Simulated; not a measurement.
# Sb2K6, PBE: a self-consistent calculation at fixed positions

Program: an electronic-structure code (development build), plane waves with its own PAW datasets. The cell matches entry 1010296 of the Crystallography Open Database, at 1.018 times its volume per atom.

## Input

Lengths are in Å, energies in eV and positions fractional. Keys for the starting density, mixing and convergence are left out.

```yaml
crystal:
  lattice:
    - [3.030937, 5.249734, 0.0]
    - [-3.030937, 5.249734, 0.0]
    - [0.0, 0.0, 10.758442]
  atoms:
    - { symbol: Sb, position: [0.3333, 0.3334, 0.25] }
    - { symbol: Sb, position: [0.6666, 0.6667, 0.75] }
    - { symbol: K, position: [0.0, 0.0, 0.25] }
    - { symbol: K, position: [0.0, 0.0, 0.75] }
    - { symbol: K, position: [0.3333, 0.3334, 0.583] }
    - { symbol: K, position: [0.6666, 0.6667, 0.083] }
    - { symbol: K, position: [0.3333, 0.3334, 0.917] }
    - { symbol: K, position: [0.6667, 0.6667, 0.417] }
kpoints:
  mp_grid: { grid: [4, 4, 2], shift: [0.0, 0.0, 0.0] }
magnetization:
  spin_polarized: false
scf:
  occupations: { method: gaussian, width: 0.0477 }
  lower_state_search: "off"
hamiltonian:
  pseudopotentials: { kind: paw }
  xc: pbe
basis:
  ecutwfc: 420
```

## Result

- Free energy: -22199.0133 eV per cell, -2774.8767 eV per atom (its zero depends on the PAW datasets)
- Energy extrapolated to zero smearing: -22199.0133 eV per cell
- Valence electrons: 84
- k-points at the start of the run: 20
- Spin: not polarised

Electrons near each atom are the smooth valence density's integral over a sphere (radii in Å: Sb 1.40, K 1.40). The spheres may overlap, only waves up to 11 Å⁻¹ are summed, and the values aren't ionic charges.

| Atom | Electrons |
|---|---|
| Sb 1 | 13.07 |
| Sb 2 | 13.07 |
| K 3 | 7.85 |
| K 4 | 7.85 |
| K 5 | 7.83 |
| K 6 | 7.83 |
| K 7 | 7.83 |
| K 8 | 7.83 |

Long-wave Fourier components of the smooth valence density, as its integral over the cell times exp(-iG·r), in electrons:

| h k l | d, Å | Re | Im |
|---|---|---|---|
| 0 0 2 | 5.379 | -25.6 | 0.00 |
| 0 1 0 | 5.250 | -12.7 | 0.01 |
| 1 0 0 | 5.250 | -12.7 | -0.01 |
| 1 1 0 | 5.250 | -12.7 | 0.00 |
| 0 1 1 | 4.718 | -9.23 | 0.00 |
| 0 1 -1 | 4.718 | 9.23 | 0.00 |
| 1 0 1 | 4.718 | -9.23 | -0.01 |
| 1 0 -1 | 4.718 | 9.23 | 0.00 |
| 1 1 1 | 4.718 | 9.24 | 0.00 |
| 1 1 -1 | 4.718 | -9.23 | 0.00 |
| 0 1 2 | 3.757 | -7.54 | 0.00 |
| 0 1 -2 | 3.757 | -7.54 | 0.00 |
| 1 0 2 | 3.757 | -7.54 | 0.01 |
| 1 0 -2 | 3.757 | -7.54 | 0.00 |

This state isn't known to be the ground state.
